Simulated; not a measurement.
# Co2O2, revPBE: a self-consistent calculation at fixed positions

Program: an electronic-structure code (development build), plane waves with its own PAW datasets. The cell is a known structure type with other elements put in, at an estimated volume, with no exact symmetry. It was generated, and needn't be a real material.

## Input

Lengths are in Å, energies in eV and positions fractional. Keys for the starting density, mixing and convergence are left out.

```yaml
crystal:
  lattice:
    - [1.38316, 2.389207, -0.072912]
    - [-1.4409, 2.422544, -0.046693]
    - [-0.03568, -1.748579, 5.808316]
  atoms:
    - { symbol: Co, position: [0.028487, 0.978848, 0.005658], spin: 2.41, spin_axis: [-0.56633, 0.75084, -0.33986] }
    - { symbol: Co, position: [0.505292, 0.521015, 0.479323], spin: 2.41, spin_axis: [-0.94779, 0.08956, 0.30605] }
    - { symbol: O, position: [0.086006, 0.069584, 0.32644] }
    - { symbol: O, position: [0.879336, 0.85863, 0.670604] }
kpoints:
  mp_grid: { grid: [7, 7, 3], shift: [0.0, 0.0, 0.0] }
magnetization:
  noncollinear: true
  spin_orbit: false
scf:
  occupations: { method: fermi_dirac, width: 0.0387 }
hamiltonian:
  pseudopotentials: { kind: paw }
  xc: revpbe
basis:
  ecutwfc: 420
```

## Result

The moments were held by a constraint that the input above leaves out: spin_locking {"lock_directions": true}.

- Free energy: -11393.8162 eV per cell, -2848.4540 eV per atom (its zero depends on the PAW datasets)
- Energy extrapolated to zero smearing: -11393.8098 eV per cell
- Valence electrons: 46
- k-points at the start of the run: 74
- Spin: spinor wavefunctions
- Total spin moment of the cell: about (-1.1, 1.5, -0.7) μB

Electrons near each atom are the smooth valence density's integral over a sphere (radii in Å: Co 1.39, O 0.95). The spheres may overlap, only waves up to 11 Å⁻¹ are summed, and the values aren't ionic charges. The spin moments are the program's own, under a smooth weight round each atom that overlaps its neighbours', so an atom can show some of a neighbour's spin and they needn't add up to the total.

| Atom | Electrons | Spin moment (x, y, z), μB |
|---|---|---|
| Co 1 | 16.73 | -1.03, 1.37, -0.62 |
| Co 2 | 18.46 | -0.05, 0.03, 0.00 |
| O 3 | 5.85 | -0.10, 0.12, -0.05 |
| O 4 | 5.73 | -0.09, 0.11, -0.05 |

Long-wave Fourier components of the smooth valence density, as its integral over the cell times exp(-iG·r), in electrons:

| h k l | d, Å | Re | Im |
|---|---|---|---|
| 0 0 1 | 5.762 | -5.02 | -2.56 |
| 0 0 2 | 2.881 | 19.3 | 2.16 |
| 0 1 0 | 2.433 | 5.70 | 4.25 |
| 1 1 -1 | 2.397 | 5.60 | 4.85 |
| 0 1 -1 | 2.372 | 22.5 | -0.72 |
| 1 0 0 | 2.372 | 5.56 | -0.93 |
| 1 0 -1 | 2.346 | 22.5 | -3.16 |
| 1 1 0 | 2.286 | 22.8 | -1.64 |
| 1 1 -2 | 2.147 | 13.4 | -5.88 |
| 0 1 1 | 2.131 | 14.3 | -0.47 |
| 1 0 1 | 2.067 | 13.8 | -1.83 |
| 1 0 -2 | 2.016 | -5.35 | 1.25 |
| 0 1 -2 | 2.013 | -5.10 | 4.47 |
| 1 1 1 | 1.928 | -5.26 | -2.30 |
